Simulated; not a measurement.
# Cu2Sc2O4, r2SCAN +U: a self-consistent calculation at fixed positions

Program: an electronic-structure code (development build), plane waves with its own PAW datasets. The cell matches entry 4000162 of the Crystallography Open Database, at 0.979 times its volume per atom.

## Input

Lengths are in Å, energies in eV and positions fractional. Keys for the starting density, mixing and convergence are left out.

```yaml
crystal:
  lattice:
    - [3.19547323, 0.0, 0.0]
    - [-1.59773662, 2.76735806, 0.0]
    - [0.0, 0.0, 11.32445846]
  atoms:
    - { symbol: Cu, position: [0.3333, 0.6667, 0.25] }
    - { symbol: Cu, position: [0.6666, 0.3333, 0.75] }
    - { symbol: Sc, position: [0.0, 0.0, 0.0] }
    - { symbol: Sc, position: [0.0, 0.0, 0.5] }
    - { symbol: O, position: [0.3333, 0.6667, 0.08953] }
    - { symbol: O, position: [0.6666, 0.3333, 0.58953] }
    - { symbol: O, position: [0.3333, 0.6667, 0.41047] }
    - { symbol: O, position: [0.6667, 0.3334, 0.91047] }
kpoints:
  mp_grid: { grid: [6, 6, 2], shift: [0.0, 0.0, 0.0] }
magnetization:
  spin_polarized: false
scf:
  occupations: { method: fermi_dirac }
hamiltonian:
  pseudopotentials: { kind: paw }
  xc: r2scan
  hubbard:
    projectors: all-electron-ortho-atomic
    sites: [{ species: Cu, l: d, u_eff: 3.03 }]
basis:
  ecutwfc: 500
```

## Result

- Free energy: -19827.5002 eV per cell, -2478.4375 eV per atom (its zero depends on the PAW datasets)
- Energy extrapolated to zero smearing: -19827.5002 eV per cell
- Valence electrons: 84
- k-points at the start of the run: 40
- Spin: not polarised

Electrons near each atom are the smooth valence density's integral over a sphere (radii in Å: Cu 1.40, Sc 1.40, O 0.95). The spheres may overlap, only waves up to 11 Å⁻¹ are summed, and the values aren't ionic charges.

| Atom | Electrons |
|---|---|
| Cu 1 | 19.11 |
| Cu 2 | 19.11 |
| Sc 3 | 10.01 |
| Sc 4 | 10.01 |
| O 5 | 5.83 |
| O 6 | 5.83 |
| O 7 | 5.83 |
| O 8 | 5.83 |

Eigenvalues of the Hubbard occupation matrices (for one spin):

- Cu 1 3d: 0.87 0.99 0.99 1.00 1.00
- Cu 2 3d: 0.87 0.99 0.99 1.00 1.00

Long-wave Fourier components of the smooth valence density, as its integral over the cell times exp(-iG·r), in electrons:

| h k l | d, Å | Re | Im |
|---|---|---|---|
| 0 0 2 | 5.662 | -7.17 | 0.00 |
| 0 0 4 | 2.831 | 29.6 | 0.00 |
| 1 -1 0 | 2.767 | -11.0 | -0.01 |
| 1 0 0 | 2.767 | -11.0 | -0.01 |
| 0 1 0 | 2.767 | -10.9 | 0.00 |
| 1 -1 1 | 2.688 | 31.7 | 0.01 |
| 1 -1 -1 | 2.688 | -31.7 | -0.01 |
| 1 0 1 | 2.688 | -31.7 | -0.01 |
| 1 0 -1 | 2.688 | 31.7 | 0.01 |
| 0 1 1 | 2.688 | 31.7 | 0.00 |
| 0 1 -1 | 2.688 | -31.7 | 0.00 |
| 1 -1 2 | 2.486 | 20.4 | 0.00 |
| 1 -1 -2 | 2.486 | 20.4 | 0.00 |
| 1 0 2 | 2.486 | 20.4 | 0.01 |

This state isn't known to be the ground state.
